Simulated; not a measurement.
# K2Ag4P2S8, PBEsol: a self-consistent calculation at fixed positions

Program: an electronic-structure code (development build), plane waves with its own PAW datasets. The cell is a slab in vacuum. It was generated, and needn't be a real material.

## Input

Lengths are in Å, energies in eV and positions fractional. Keys for the starting density, mixing and convergence are left out.

```yaml
crystal:
  lattice:
    - [6.1201, 0.0, 0.0]
    - [-0.643134, 5.971485, 0.0]
    - [0.0, 0.0, 17.734171]
  atoms:
    - { symbol: K, position: [0.296397, 0.690537, 0.117382] }
    - { symbol: K, position: [0.803078, 0.188434, 0.38874] }
    - { symbol: Ag, position: [0.290406, 0.217454, 0.256165] }
    - { symbol: Ag, position: [0.785924, 0.708892, 0.524597] }
    - { symbol: Ag, position: [0.795701, 0.742024, 0.242127] }
    - { symbol: Ag, position: [0.290544, 0.213201, 0.514342] }
    - { symbol: P, position: [0.792406, 0.212925, 0.110056] }
    - { symbol: P, position: [0.322852, 0.71435, 0.385618] }
    - { symbol: S, position: [0.947147, 0.330721, 0.209314] }
    - { symbol: S, position: [0.413037, 0.868217, 0.479936] }
    - { symbol: S, position: [0.49346, 0.218967, 0.117156] }
    - { symbol: S, position: [0.989236, 0.758705, 0.379629] }
    - { symbol: S, position: [0.910907, 0.341857, 0.029265] }
    - { symbol: S, position: [0.427607, 0.857177, 0.27861] }
    - { symbol: S, position: [0.843808, 0.903807, 0.123051] }
    - { symbol: S, position: [0.356724, 0.366889, 0.386149] }
kpoints:
  mp_grid: { grid: [3, 3, 1], shift: [0.5, 0.0, 0.0] }
magnetization:
  spin_polarized: false
scf:
  occupations: { method: fermi_dirac, width: 0.0404 }
  lower_state_search: "off"
hamiltonian:
  pseudopotentials: { kind: paw }
  xc: pbesol
basis:
  ecutwfc: 420
```

## Result

- Free energy: -41681.1728 eV per cell, -2605.0733 eV per atom (its zero depends on the PAW datasets)
- Energy extrapolated to zero smearing: -41681.1438 eV per cell
- Valence electrons: 152
- k-points at the start of the run: 5
- Spin: not polarised

Electrons near each atom are the smooth valence density's integral over a sphere (radii in Å: K 1.40, Ag 1.40, P 1.39, S 1.32). The spheres may overlap, only waves up to 11 Å⁻¹ are summed, and the values aren't ionic charges.

| Atom | Electrons |
|---|---|
| K 1 | 7.83 |
| K 2 | 7.85 |
| Ag 3 | 18.10 |
| Ag 4 | 17.81 |
| Ag 5 | 18.06 |
| Ag 6 | 18.00 |
| P 7 | 6.76 |
| P 8 | 5.42 |
| S 9 | 5.46 |
| S 10 | 5.59 |
| S 11 | 5.67 |
| S 12 | 5.37 |
| S 13 | 5.76 |
| S 14 | 5.40 |
| S 15 | 5.66 |
| S 16 | 5.43 |

Long-wave Fourier components of the smooth valence density, as its integral over the cell times exp(-iG·r), in electrons:

| h k l | d, Å | Re | Im |
|---|---|---|---|
| 0 0 1 | 17.734 | -36.7 | -79.9 |
| 0 0 2 | 8.867 | 4.85 | -10.5 |
| 1 0 0 | 6.085 | -0.27 | 0.19 |
| 0 1 0 | 5.971 | 5.52 | -1.56 |
| 0 0 3 | 5.911 | -34.1 | 14.7 |
| 1 0 1 | 5.755 | 5.27 | 6.82 |
| 1 0 -1 | 5.755 | 7.87 | 7.77 |
| 0 1 1 | 5.659 | -5.16 | -10.0 |
| 0 1 -1 | 5.659 | -2.26 | -0.21 |
| 1 0 2 | 5.017 | 5.73 | -0.61 |
| 1 0 -2 | 5.017 | -8.75 | 1.99 |
| 0 1 2 | 4.953 | 0.16 | -1.25 |
| 0 1 -2 | 4.953 | -5.72 | -3.25 |
| 1 -1 0 | 4.510 | 34.4 | -13.8 |

This state isn't known to be the ground state.
